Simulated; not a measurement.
# ZrCd2Cl6, PBE: a self-consistent calculation at fixed positions

Program: an electronic-structure code (development build), plane waves with its own PAW datasets. The cell is a slab in vacuum. It was generated, and needn't be a real material.

## Input

Lengths are in Å, energies in eV and positions fractional. Keys for the starting density, mixing and convergence are left out.

```yaml
crystal:
  lattice:
    - [6.865688, 0.0, 0.0]
    - [0.049179, -6.908834, 0.0]
    - [0.0, 0.0, 14.708988]
  atoms:
    - { symbol: Zr, position: [0.11471, 0.120694, 0.079244] }
    - { symbol: Cd, position: [0.114155, 0.614522, 0.237679] }
    - { symbol: Cd, position: [0.61522, 0.114091, 0.249221] }
    - { symbol: Cl, position: [0.871032, 0.355789, 0.079461] }
    - { symbol: Cl, position: [0.352678, 0.346954, 0.078785] }
    - { symbol: Cl, position: [0.348464, 0.862979, 0.084188] }
    - { symbol: Cl, position: [0.874067, 0.862218, 0.078807] }
    - { symbol: Cl, position: [0.092776, 0.113904, 0.239597] }
    - { symbol: Cl, position: [0.600761, 0.616544, 0.253272] }
kpoints:
  mp_grid: { grid: [3, 3, 1], shift: [0.5, 0.5, 0.0] }
magnetization:
  spin_polarized: false
scf:
  occupations: { method: gaussian, width: 0.0317 }
  lower_state_search: "off"
hamiltonian:
  pseudopotentials: { kind: paw }
  xc: pbe
basis:
  ecutwfc: 420
```

## Result

- Free energy: -27177.7405 eV per cell, -3019.7489 eV per atom (its zero depends on the PAW datasets)
- Energy extrapolated to zero smearing: -27177.7377 eV per cell
- Valence electrons: 94
- k-points at the start of the run: 5
- Spin: not polarised

Electrons near each atom are the smooth valence density's integral over a sphere (radii in Å: Zr 1.40, Cd 1.40, Cl 1.28). The spheres may overlap, only waves up to 11 Å⁻¹ are summed, and the values aren't ionic charges.

| Atom | Electrons |
|---|---|
| Zr 1 | 10.27 |
| Cd 2 | 18.38 |
| Cd 3 | 18.41 |
| Cl 4 | 6.27 |
| Cl 5 | 6.29 |
| Cl 6 | 6.24 |
| Cl 7 | 6.22 |
| Cl 8 | 6.24 |
| Cl 9 | 6.03 |

Long-wave Fourier components of the smooth valence density, as its integral over the cell times exp(-iG·r), in electrons:

| h k l | d, Å | Re | Im |
|---|---|---|---|
| 0 0 1 | 14.709 | 35.9 | -71.4 |
| 0 0 2 | 7.354 | -30.1 | -33.5 |
| 0 1 0 | 6.909 | 7.92 | -7.08 |
| 1 0 0 | 6.865 | 8.86 | -7.14 |
| 0 1 1 | 6.253 | 2.93 | -9.65 |
| 0 1 -1 | 6.253 | 9.30 | -1.87 |
| 1 0 1 | 6.221 | 5.67 | -11.6 |
| 1 0 -1 | 6.221 | 12.2 | -3.42 |
| 0 1 2 | 5.035 | -1.06 | -8.75 |
| 0 1 -2 | 5.035 | 7.87 | 1.36 |
| 1 0 2 | 5.019 | -3.71 | -13.1 |
| 1 0 -2 | 5.019 | 12.4 | 5.32 |
| 0 0 3 | 4.903 | -2.96 | 13.4 |
| 1 1 0 | 4.887 | -1.13 | 14.0 |

This state isn't known to be the ground state.
